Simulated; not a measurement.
# P2Ni2Y, r2SCAN: a self-consistent calculation at fixed positions

Program: an electronic-structure code (development build), plane waves with its own PAW datasets. The cell matches entry 1538586 of the Crystallography Open Database, at 0.989 times its volume per atom.

## Input

Lengths are in Å, energies in eV and positions fractional. Keys for the starting density, mixing and convergence are left out.

```yaml
crystal:
  lattice:
    - [0.0, 3.84437, 0.0]
    - [3.84437, 0.0, 0.0]
    - [1.922185, 1.922185, -4.648311]
  atoms:
    - { symbol: P, position: [0.375, 0.375, 0.25] }
    - { symbol: P, position: [0.625, 0.625, 0.75] }
    - { symbol: Ni, position: [0.75, 0.25, 0.5] }
    - { symbol: Ni, position: [0.25, 0.75, 0.5] }
    - { symbol: "Y", position: [0.0, 0.0, 0.0] }
kpoints:
  mp_grid: { grid: [5, 5, 4], shift: [0.5, 0.5, 0.0] }
magnetization:
  spin_polarized: false
scf:
  occupations: { method: fermi_dirac }
  lower_state_search: "off"
hamiltonian:
  pseudopotentials: { kind: paw }
  xc: r2scan
basis:
  ecutwfc: 500
```

## Result

- Free energy: -17074.1013 eV per cell, -3414.8203 eV per atom (its zero depends on the PAW datasets)
- Energy extrapolated to zero smearing: -17074.0788 eV per cell
- Valence electrons: 57
- k-points at the start of the run: 33
- Spin: not polarised

Electrons near each atom are the smooth valence density's integral over a sphere (radii in Å: P 1.39, Ni 1.38, Y 1.40). The spheres may overlap, only waves up to 11 Å⁻¹ are summed, and the values aren't ionic charges.

| Atom | Electrons |
|---|---|
| P 1 | 5.15 |
| P 2 | 5.15 |
| Ni 3 | 18.35 |
| Ni 4 | 18.35 |
| Y 5 | 9.01 |

Long-wave Fourier components of the smooth valence density, as its integral over the cell times exp(-iG·r), in electrons:

| h k l | d, Å | Re | Im |
|---|---|---|---|
| 0 0 1 | 4.648 | -24.1 | 0.00 |
| 0 1 0 | 3.553 | 2.86 | 0.00 |
| 0 1 1 | 3.553 | 2.86 | 0.00 |
| 1 0 0 | 3.553 | 2.86 | 0.00 |
| 1 0 1 | 3.553 | 2.86 | 0.00 |
| 1 1 1 | 2.718 | -18.6 | 0.00 |
| 1 -1 0 | 2.718 | -18.6 | 0.00 |
| 0 1 2 | 2.413 | 5.25 | 0.00 |
| 0 1 -1 | 2.413 | 5.25 | 0.00 |
| 1 0 2 | 2.413 | 5.25 | 0.00 |
| 1 0 -1 | 2.413 | 5.25 | 0.00 |
| 1 1 0 | 2.347 | 27.5 | 0.00 |
| 1 1 2 | 2.347 | 27.5 | 0.00 |
| 1 -1 1 | 2.347 | 27.5 | 0.00 |

This state isn't known to be the ground state.
